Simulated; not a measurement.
# Mn3Rh3Sb3, r2SCAN: a self-consistent calculation at fixed positions

Program: an electronic-structure code (development build), plane waves with its own PAW datasets. The cell is a known structure type with other elements put in, at an estimated volume. It was generated, and needn't be a real material.

## Input

Lengths are in Å, energies in eV and positions fractional. Keys for the starting density, mixing and convergence are left out.

```yaml
crystal:
  lattice:
    - [6.748192, 0.0, 0.0]
    - [-3.374096, 5.844107, 0.0]
    - [0.0, 0.0, 3.743069]
  atoms:
    - { symbol: Mn, position: [0.594, 0.0, 0.5] }
    - { symbol: Mn, position: [0.406, 0.406, 0.5] }
    - { symbol: Mn, position: [0.0, 0.594, 0.5] }
    - { symbol: Rh, position: [0.257, 0.0, 0.0] }
    - { symbol: Rh, position: [0.743, 0.743, 0.0] }
    - { symbol: Rh, position: [0.0, 0.257, 0.0] }
    - { symbol: Sb, position: [0.0, 0.0, 0.5] }
    - { symbol: Sb, position: [0.3333, 0.6667, 0.0] }
    - { symbol: Sb, position: [0.6667, 0.3333, 0.0] }
kpoints:
  mp_grid: { grid: [3, 3, 5], shift: [0.0, 0.0, 0.0] }
magnetization:
  spin_polarized: false
scf:
  occupations: { method: fermi_dirac }
  lower_state_search: "off"
hamiltonian:
  pseudopotentials: { kind: paw }
  xc: r2scan
basis:
  ecutwfc: 500
```

## Result

- Free energy: -50451.2887 eV per cell, -5605.6987 eV per atom (its zero depends on the PAW datasets)
- Energy extrapolated to zero smearing: -50451.0269 eV per cell
- Valence electrons: 141
- k-points at the start of the run: 12
- Spin: not polarised

Electrons near each atom are the smooth valence density's integral over a sphere (radii in Å: Mn 1.40, Rh 1.40, Sb 1.40). The spheres may overlap, only waves up to 11 Å⁻¹ are summed, and the values aren't ionic charges.

| Atom | Electrons |
|---|---|
| Mn 1 | 14.30 |
| Mn 2 | 14.30 |
| Mn 3 | 14.30 |
| Rh 4 | 16.54 |
| Rh 5 | 16.54 |
| Rh 6 | 16.54 |
| Sb 7 | 13.62 |
| Sb 8 | 13.44 |
| Sb 9 | 13.44 |

Long-wave Fourier components of the smooth valence density, as its integral over the cell times exp(-iG·r), in electrons:

| h k l | d, Å | Re | Im |
|---|---|---|---|
| 0 1 0 | 5.844 | 4.73 | 0.00 |
| 1 0 0 | 5.844 | 4.73 | 0.00 |
| 1 -1 0 | 5.844 | 4.72 | 0.00 |
| 0 0 1 | 3.743 | 12.9 | 0.00 |
| 1 1 0 | 3.374 | 2.01 | -1.86 |
| 1 -2 0 | 3.374 | 2.01 | -1.86 |
| 2 -1 0 | 3.374 | 2.01 | 1.86 |
| 0 1 1 | 3.152 | -1.20 | 0.00 |
| 0 1 -1 | 3.152 | -1.20 | 0.00 |
| 1 0 1 | 3.152 | -1.20 | 0.00 |
| 1 0 -1 | 3.152 | -1.20 | 0.00 |
| 1 -1 1 | 3.152 | -1.21 | 0.00 |
| 1 -1 -1 | 3.152 | -1.21 | 0.00 |
| 0 2 0 | 2.922 | 7.50 | 0.00 |

This state isn't known to be the ground state.
